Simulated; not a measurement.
# SnTl2Cl5, PBE: a self-consistent calculation at fixed positions

Program: an electronic-structure code (development build), plane waves with its own PAW datasets. The cell is a crystal's, with a point defect. It was generated, and needn't be a real material.

## Input

Lengths are in Å, energies in eV and positions fractional. Keys for the starting density, mixing and convergence are left out.

```yaml
crystal:
  lattice:
    - [-0.022176, 4.942922, 4.901382]
    - [4.974653, -0.01782, 4.897026]
    - [5.015562, 4.979475, -0.058729]
  atoms:
    - { symbol: Sn, position: [0.967144, 0.030767, 0.960125] }
    - { symbol: Tl, position: [0.248809, 0.251465, 0.261934] }
    - { symbol: Tl, position: [0.72703, 0.764791, 0.759397] }
    - { symbol: Cl, position: [0.752423, 0.23567, 0.247535] }
    - { symbol: Cl, position: [0.231678, 0.775553, 0.227987] }
    - { symbol: Cl, position: [0.23478, 0.749695, 0.761927] }
    - { symbol: Cl, position: [0.747652, 0.243669, 0.783031] }
    - { symbol: Cl, position: [0.765676, 0.757493, 0.236001] }
kpoints:
  mp_grid: { grid: [3, 3, 3], shift: [0.0, 0.5, 0.0] }
magnetization:
  spin_polarized: false
scf:
  occupations: { method: fermi_dirac }
  lower_state_search: "off"
hamiltonian:
  pseudopotentials: { kind: paw }
  xc: pbe
basis:
  ecutwfc: 420
```

## Result

- Free energy: -34314.5540 eV per cell, -4289.3192 eV per atom (its zero depends on the PAW datasets)
- Energy extrapolated to zero smearing: -34314.4986 eV per cell
- Valence electrons: 75
- k-points at the start of the run: 14
- Spin: not polarised

Electrons near each atom are the smooth valence density's integral over a sphere (radii in Å: Sn 1.40, Tl 1.40, Cl 1.28). The spheres may overlap, only waves up to 11 Å⁻¹ are summed, and the values aren't ionic charges.

| Atom | Electrons |
|---|---|
| Sn 1 | 12.81 |
| Tl 2 | 11.08 |
| Tl 3 | 11.08 |
| Cl 4 | 6.21 |
| Cl 5 | 6.18 |
| Cl 6 | 6.23 |
| Cl 7 | 6.57 |
| Cl 8 | 6.25 |

Long-wave Fourier components of the smooth valence density, as its integral over the cell times exp(-iG·r), in electrons:

| h k l | d, Å | Re | Im |
|---|---|---|---|
| 0 0 1 | 5.789 | 14.1 | -3.30 |
| 1 0 0 | 5.732 | 11.7 | 8.01 |
| 0 1 0 | 5.726 | 14.2 | 3.72 |
| 1 1 1 | 5.698 | 14.0 | 8.60 |
| 0 1 1 | 5.006 | -3.32 | 1.99 |
| 1 0 1 | 4.970 | -4.06 | 4.40 |
| 1 1 0 | 4.928 | 7.73 | 1.39 |
| 1 0 -1 | 3.534 | 20.7 | 2.87 |
| 1 1 2 | 3.533 | 11.4 | 3.18 |
| 1 -1 0 | 3.521 | 11.5 | 4.35 |
| 0 1 -1 | 3.519 | 20.2 | -2.26 |
| 1 2 1 | 3.490 | 20.7 | -2.04 |
| 2 1 1 | 3.480 | 19.7 | 5.82 |
| 0 1 2 | 3.029 | 8.65 | -1.11 |

This state isn't known to be the ground state.
